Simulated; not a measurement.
# Ca4C6Li2H2, PBE: a self-consistent calculation at fixed positions

Program: an electronic-structure code (development build), plane waves with its own PAW datasets. The cell is strained, with displaced atoms. It was generated, and needn't be a real material.

## Input

Lengths are in Å, energies in eV and positions fractional. Keys for the starting density, mixing and convergence are left out.

```yaml
crystal:
  lattice:
    - [6.803456, 0.093529, -0.063542]
    - [0.093529, 6.939773, -0.041367]
    - [-0.034937, -0.022745, 3.885633]
  atoms:
    - { symbol: Ca, position: [0.179437, 0.681104, 0.492428] }
    - { symbol: Ca, position: [0.320123, 0.184294, 0.505675] }
    - { symbol: Ca, position: [0.822612, 0.309949, 0.500487] }
    - { symbol: Ca, position: [0.67508, 0.818514, 0.517054] }
    - { symbol: C, position: [0.635842, 0.140078, 0.014634] }
    - { symbol: C, position: [0.858961, 0.629871, 0.009547] }
    - { symbol: C, position: [0.376446, 0.863991, 0.022411] }
    - { symbol: C, position: [0.148542, 0.372468, 0.994097] }
    - { symbol: C, position: [0.004684, 0.510979, 0.00161] }
    - { symbol: C, position: [0.492249, 0.997591, 0.979082] }
    - { symbol: Li, position: [0.982367, 0.997699, 0.982665] }
    - { symbol: Li, position: [0.515169, 0.49327, 0.985965] }
    - { symbol: H, position: [0.005074, 0.999786, 0.497937] }
    - { symbol: H, position: [0.508592, 0.498541, 0.513538] }
kpoints:
  mp_grid: { grid: [3, 3, 5], shift: [0.0, 0.0, 0.5] }
magnetization:
  spin_polarized: false
scf:
  occupations: { method: fermi_dirac }
  lower_state_search: "off"
hamiltonian:
  pseudopotentials: { kind: paw }
  xc: pbe
basis:
  ecutwfc: 420
```

## Result

- Free energy: -9217.0039 eV per cell, -658.3574 eV per atom (its zero depends on the PAW datasets)
- Energy extrapolated to zero smearing: -9217.0037 eV per cell
- Valence electrons: 72
- k-points at the start of the run: 23
- Spin: not polarised

Electrons near each atom are the smooth valence density's integral over a sphere (radii in Å: Ca 1.40, C 1.06, Li 1.40, H 0.66). The spheres may overlap, only waves up to 11 Å⁻¹ are summed, and the values aren't ionic charges.

| Atom | Electrons |
|---|---|
| Ca 1 | 8.49 |
| Ca 2 | 8.52 |
| Ca 3 | 8.50 |
| Ca 4 | 8.52 |
| C 5 | 3.95 |
| C 6 | 4.24 |
| C 7 | 4.29 |
| C 8 | 4.06 |
| C 9 | 4.77 |
| C 10 | 4.73 |
| Li 11 | 2.72 |
| Li 12 | 2.77 |
| H 13 | 0.65 |
| H 14 | 0.65 |

Long-wave Fourier components of the smooth valence density, as its integral over the cell times exp(-iG·r), in electrons:

| h k l | d, Å | Re | Im |
|---|---|---|---|
| 0 1 0 | 6.938 | -0.07 | -0.11 |
| 1 0 0 | 6.801 | -0.67 | 0.23 |
| 1 1 0 | 4.923 | -11.1 | 0.57 |
| 1 -1 0 | 4.792 | -11.0 | 0.53 |
| 0 0 1 | 3.885 | -6.59 | 0.71 |
| 0 2 0 | 3.469 | -7.57 | -0.34 |
| 0 1 -1 | 3.406 | -0.67 | -0.04 |
| 2 0 0 | 3.400 | -6.60 | -0.03 |
| 1 0 -1 | 3.400 | 0.26 | 0.91 |
| 0 1 1 | 3.373 | -0.27 | 0.80 |
| 1 0 1 | 3.347 | -0.88 | -0.12 |
| 1 2 0 | 3.124 | -7.30 | -1.28 |
| 2 1 0 | 3.087 | 9.73 | 2.13 |
| 1 1 -1 | 3.082 | -3.10 | 1.15 |

This state isn't known to be the ground state.
